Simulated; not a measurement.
# ScB2, PBE: a self-consistent calculation at fixed positions

Program: an electronic-structure code (development build), plane waves with its own PAW datasets. The cell is strained, with displaced atoms. It was generated, and needn't be a real material.

## Input

Lengths are in Å, energies in eV and positions fractional. Keys for the starting density, mixing and convergence are left out.

```yaml
crystal:
  lattice:
    - [1.599984, 2.721679, -0.112772]
    - [-1.509095, 2.669204, -0.067682]
    - [-0.050386, -0.116423, 3.529862]
  atoms:
    - { symbol: Sc, position: [0.009963, 0.978958, 0.984744] }
    - { symbol: B, position: [0.331318, 0.334346, 0.493089] }
    - { symbol: B, position: [0.650494, 0.687444, 0.475812] }
kpoints:
  mp_grid: { grid: [7, 7, 5], shift: [0.5, 0.5, 0.5] }
magnetization:
  spin_polarized: false
scf:
  occupations: { method: methfessel_paxton, width: 0.0191 }
  lower_state_search: "off"
hamiltonian:
  pseudopotentials: { kind: paw }
  xc: pbe
basis:
  ecutwfc: 420
```

## Result

- Free energy: -2449.9649 eV per cell, -816.6550 eV per atom (its zero depends on the PAW datasets)
- Energy extrapolated to zero smearing: -2449.9649 eV per cell
- Valence electrons: 17
- k-points at the start of the run: 123
- Spin: not polarised

Electrons near each atom are the smooth valence density's integral over a sphere (radii in Å: Sc 1.40, B 1.15). The spheres may overlap, only waves up to 11 Å⁻¹ are summed, and the values aren't ionic charges.

| Atom | Electrons |
|---|---|
| Sc 1 | 9.98 |
| B 2 | 3.25 |
| B 3 | 3.24 |

Long-wave Fourier components of the smooth valence density, as its integral over the cell times exp(-iG·r), in electrons:

| h k l | d, Å | Re | Im |
|---|---|---|---|
| 0 0 1 | 3.523 | 3.70 | 0.35 |
| 1 0 0 | 2.729 | 4.47 | -0.45 |
| 1 1 0 | 2.690 | 4.49 | 0.42 |
| 0 1 0 | 2.654 | 4.59 | 0.83 |
| 1 0 -1 | 2.220 | 5.40 | -0.77 |
| 1 1 -1 | 2.209 | 5.52 | -0.22 |
| 0 1 -1 | 2.129 | 4.93 | 0.07 |
| 0 1 1 | 2.110 | 4.89 | 1.00 |
| 1 0 1 | 2.100 | 5.08 | 0.27 |
| 1 1 1 | 2.073 | 4.77 | 0.74 |
| 0 0 2 | 1.762 | 3.77 | 0.73 |
| 2 1 0 | 1.575 | 2.83 | 0.03 |
| 1 -1 0 | 1.553 | 2.63 | -0.48 |
| 1 2 0 | 1.532 | 2.50 | 0.49 |

This state isn't known to be the ground state.
